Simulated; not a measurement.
# CrKP2S7, PBEsol: a self-consistent calculation at fixed positions

Program: an electronic-structure code (development build), plane waves with its own PAW datasets. The cell matches entry 1526724 of the Crystallography Open Database, at 0.962 times its volume per atom.

## Input

Lengths are in Å, energies in eV and positions fractional. Keys for the starting density, mixing and convergence are left out.

```yaml
crystal:
  lattice:
    - [4.20287413, 4.73113335, 0.0]
    - [4.20287413, -4.73113335, 0.0]
    - [0.86424826, 0.0, -6.16430425]
  atoms:
    - { symbol: Cr, position: [0.5, 0.5, 0.0] }
    - { symbol: K, position: [0.0962, 0.9038, 0.5] }
    - { symbol: P, position: [0.0484, 0.3548, 0.9204] }
    - { symbol: P, position: [0.6452, 0.9516, 0.0796] }
    - { symbol: S, position: [0.8191, 0.4725, 0.769] }
    - { symbol: S, position: [0.5275, 0.1809, 0.231] }
    - { symbol: S, position: [0.5124, 0.8556, 0.8219] }
    - { symbol: S, position: [0.1444, 0.4876, 0.1781] }
    - { symbol: S, position: [0.3128, 0.3676, 0.7164] }
    - { symbol: S, position: [0.6324, 0.6872, 0.2836] }
    - { symbol: S, position: [0.9772, 0.0228, 0.0] }
kpoints:
  mp_grid: { grid: [3, 3, 3], shift: [0.0, 0.0, 0.5] }
magnetization:
  spin_polarized: true
scf:
  occupations: { method: fermi_dirac, width: 0.1047 }
hamiltonian:
  pseudopotentials: { kind: paw }
  xc: pbesol
basis:
  ecutwfc: 420
```

## Result

- Free energy: -12545.6193 eV per cell, -1140.5108 eV per atom (its zero depends on the PAW datasets)
- Energy extrapolated to zero smearing: -12545.6180 eV per cell
- Valence electrons: 75
- k-points at the start of the run: 10
- Spin: collinear
- Total spin moment of the cell: about 3.0 μB

Electrons near each atom are the smooth valence density's integral over a sphere (radii in Å: Cr 1.40, K 1.40, P 1.39, S 1.32). The spheres may overlap, only waves up to 11 Å⁻¹ are summed, and the values aren't ionic charges. The spin moments are the program's own, from other spheres that don't overlap.

| Atom | Electrons | Spin moment, μB |
|---|---|---|
| Cr 1 | 13.51 | 2.54 |
| K 2 | 7.80 | 0.00 |
| P 3 | 5.83 | 0.01 |
| P 4 | 5.83 | 0.01 |
| S 5 | 5.52 | -0.01 |
| S 6 | 5.52 | -0.01 |
| S 7 | 5.50 | -0.01 |
| S 8 | 5.50 | -0.01 |
| S 9 | 5.51 | 0.00 |
| S 10 | 5.51 | 0.00 |
| S 11 | 5.56 | 0.01 |

Long-wave Fourier components of the smooth valence density, as its integral over the cell times exp(-iG·r), in electrons:

| h k l | d, Å | Re | Im |
|---|---|---|---|
| 0 1 0 | 6.250 | -10.0 | 0.79 |
| 1 0 0 | 6.250 | -10.0 | -0.79 |
| 0 0 1 | 6.164 | 20.0 | 0.00 |
| 1 -1 0 | 4.731 | 14.2 | 3.77 |
| 0 1 1 | 4.637 | -9.94 | -8.35 |
| 1 0 1 | 4.637 | -9.94 | 8.35 |
| 0 1 -1 | 4.176 | -13.6 | -1.73 |
| 1 0 -1 | 4.176 | -13.6 | 1.73 |
| 1 1 0 | 4.162 | 5.95 | 0.00 |
| 1 -1 1 | 3.753 | 6.83 | 11.9 |
| 1 -1 -1 | 3.753 | 6.83 | 11.9 |
| 1 1 1 | 3.696 | 9.33 | 0.00 |
| 1 1 -1 | 3.247 | -2.03 | 0.00 |
| 0 2 0 | 3.125 | 15.7 | 9.51 |

This state isn't known to be the ground state.
